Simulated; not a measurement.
# Ga2CaAl2, a composed functional: a self-consistent calculation at fixed positions

Program: an electronic-structure code (development build), plane waves with its own PAW datasets. The cell is strained, with displaced atoms. It was generated, and needn't be a real material.

## Input

Lengths are in Å, energies in eV and positions fractional. Keys for the starting density, mixing and convergence are left out.

```yaml
crystal:
  lattice:
    - [-0.017619, 4.29123, 0.017475]
    - [4.310542, -0.017619, -0.053418]
    - [2.215231, 2.114308, -5.595525]
  atoms:
    - { symbol: Ga, position: [0.38584, 0.38912, 0.22306] }
    - { symbol: Ga, position: [0.616627, 0.606729, 0.785285] }
    - { symbol: Ca, position: [0.009437, 0.006599, 0.004972] }
    - { symbol: Al, position: [0.737409, 0.25789, 0.50876] }
    - { symbol: Al, position: [0.269244, 0.741193, 0.497987] }
kpoints:
  mp_grid: { grid: [5, 5, 3], shift: [0.5, 0.5, 0.5] }
magnetization:
  spin_polarized: false
scf:
  occupations: { method: methfessel_paxton, width: 0.0627 }
  lower_state_search: "off"
hamiltonian:
  pseudopotentials: { kind: paw }
  xc: { exchange: r2scan, correlation: pbe }
basis:
  ecutwfc: 500
```

## Result

- Free energy: -10483.7811 eV per cell, -2096.7562 eV per atom (its zero depends on the PAW datasets)
- Energy extrapolated to zero smearing: -10483.7811 eV per cell
- Valence electrons: 42
- k-points at the start of the run: 38
- Spin: not polarised

Electrons near each atom are the smooth valence density's integral over a sphere (radii in Å: Ga 1.40, Ca 1.40, Al 1.40). The spheres may overlap, only waves up to 11 Å⁻¹ are summed, and the values aren't ionic charges.

| Atom | Electrons |
|---|---|
| Ga 1 | 12.25 |
| Ga 2 | 12.24 |
| Ca 3 | 8.34 |
| Al 4 | 2.01 |
| Al 5 | 2.01 |

Long-wave Fourier components of the smooth valence density, as its integral over the cell times exp(-iG·r), in electrons:

| h k l | d, Å | Re | Im |
|---|---|---|---|
| 0 0 1 | 5.576 | 8.75 | -0.29 |
| 0 1 1 | 4.053 | -9.15 | -0.29 |
| 1 0 0 | 4.016 | -9.11 | -0.28 |
| 1 0 1 | 3.994 | -9.72 | -0.06 |
| 0 1 0 | 3.987 | -9.53 | -0.50 |
| 1 -1 0 | 3.053 | 22.9 | -0.46 |
| 1 1 1 | 3.029 | 22.8 | -1.08 |
| 0 1 2 | 2.850 | 13.7 | -0.89 |
| 1 0 -1 | 2.821 | 14.4 | 0.02 |
| 1 0 2 | 2.799 | 12.9 | -1.10 |
| 0 0 2 | 2.788 | -10.4 | 0.50 |
| 0 1 -1 | 2.781 | 13.5 | 0.27 |
| 1 -1 -1 | 2.704 | 8.23 | 0.08 |
| 1 1 2 | 2.675 | 9.31 | -1.03 |

This state isn't known to be the ground state.
